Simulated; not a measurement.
# Au2Y2O4CHf, r2SCAN: a self-consistent calculation at fixed positions

Program: an electronic-structure code (development build), plane waves with its own PAW datasets. The cell is a stack of two films. It was generated, and needn't be a real material.

## Input

Lengths are in Å, energies in eV and positions fractional. Keys for the starting density, mixing and convergence are left out.

```yaml
crystal:
  lattice:
    - [3.458054, 0.03286, -0.007701]
    - [1.757483, 2.960642, -0.010974]
    - [-0.035846, -0.038288, 16.35241]
  atoms:
    - { symbol: Au, position: [0.555203, 0.740802, 0.345175] }
    - { symbol: Au, position: [0.88211, 0.094047, 0.765075] }
    - { symbol: "Y", position: [0.228204, 0.401092, 0.136463] }
    - { symbol: "Y", position: [0.22223, 0.389679, 0.556316] }
    - { symbol: O, position: [0.552028, 0.691243, 0.198409] }
    - { symbol: O, position: [0.907538, 0.008894, 0.626883] }
    - { symbol: O, position: [0.593612, 0.701084, 0.495011] }
    - { symbol: O, position: [0.949901, 0.027498, 0.064742] }
    - { symbol: C, position: [0.098878, 0.465492, 0.87711] }
    - { symbol: Hf, position: [0.778091, 0.073903, 0.952376] }
kpoints:
  mp_grid: { grid: [6, 6, 2], shift: [0.0, 0.5, 0.0] }
magnetization:
  spin_polarized: false
scf:
  occupations: { method: fermi_dirac }
  lower_state_search: "off"
hamiltonian:
  pseudopotentials: { kind: paw }
  xc: r2scan
basis:
  ecutwfc: 500
```

## Result

- Free energy: -52311.9185 eV per cell, -5231.1918 eV per atom (its zero depends on the PAW datasets)
- Energy extrapolated to zero smearing: -52311.8711 eV per cell
- Valence electrons: 114
- k-points at the start of the run: 36
- Spin: not polarised

Electrons near each atom are the smooth valence density's integral over a sphere (radii in Å: Au 1.40, Y 1.40, O 0.95, C 1.06, Hf 1.40). The spheres may overlap, only waves up to 11 Å⁻¹ are summed, and the values aren't ionic charges.

| Atom | Electrons |
|---|---|
| Au 1 | 17.52 |
| Au 2 | 17.58 |
| Y 3 | 9.15 |
| Y 4 | 9.14 |
| O 5 | 5.73 |
| O 6 | 5.70 |
| O 7 | 5.71 |
| O 8 | 5.88 |
| C 9 | 3.54 |
| Hf 10 | 24.35 |

Long-wave Fourier components of the smooth valence density, as its integral over the cell times exp(-iG·r), in electrons:

| h k l | d, Å | Re | Im |
|---|---|---|---|
| 0 0 1 | 16.352 | 12.7 | 5.21 |
| 0 0 2 | 8.176 | 7.26 | 8.28 |
| 0 0 3 | 5.451 | 7.58 | 5.12 |
| 0 0 4 | 4.088 | 2.53 | -0.17 |
| 0 0 5 | 3.270 | 2.97 | 43.1 |
| 1 1 0 | 3.007 | 16.3 | 6.63 |
| 1 1 -1 | 2.960 | 35.0 | 3.65 |
| 1 0 0 | 2.957 | 4.22 | 24.9 |
| 1 1 1 | 2.954 | -4.33 | 39.3 |
| 0 1 0 | 2.944 | 19.8 | -1.91 |
| 1 0 -1 | 2.910 | 24.6 | -11.6 |
| 1 0 1 | 2.909 | 4.02 | 36.7 |
| 0 1 -1 | 2.900 | -4.12 | -34.5 |
| 0 1 1 | 2.895 | 37.8 | 0.71 |

This state isn't known to be the ground state.
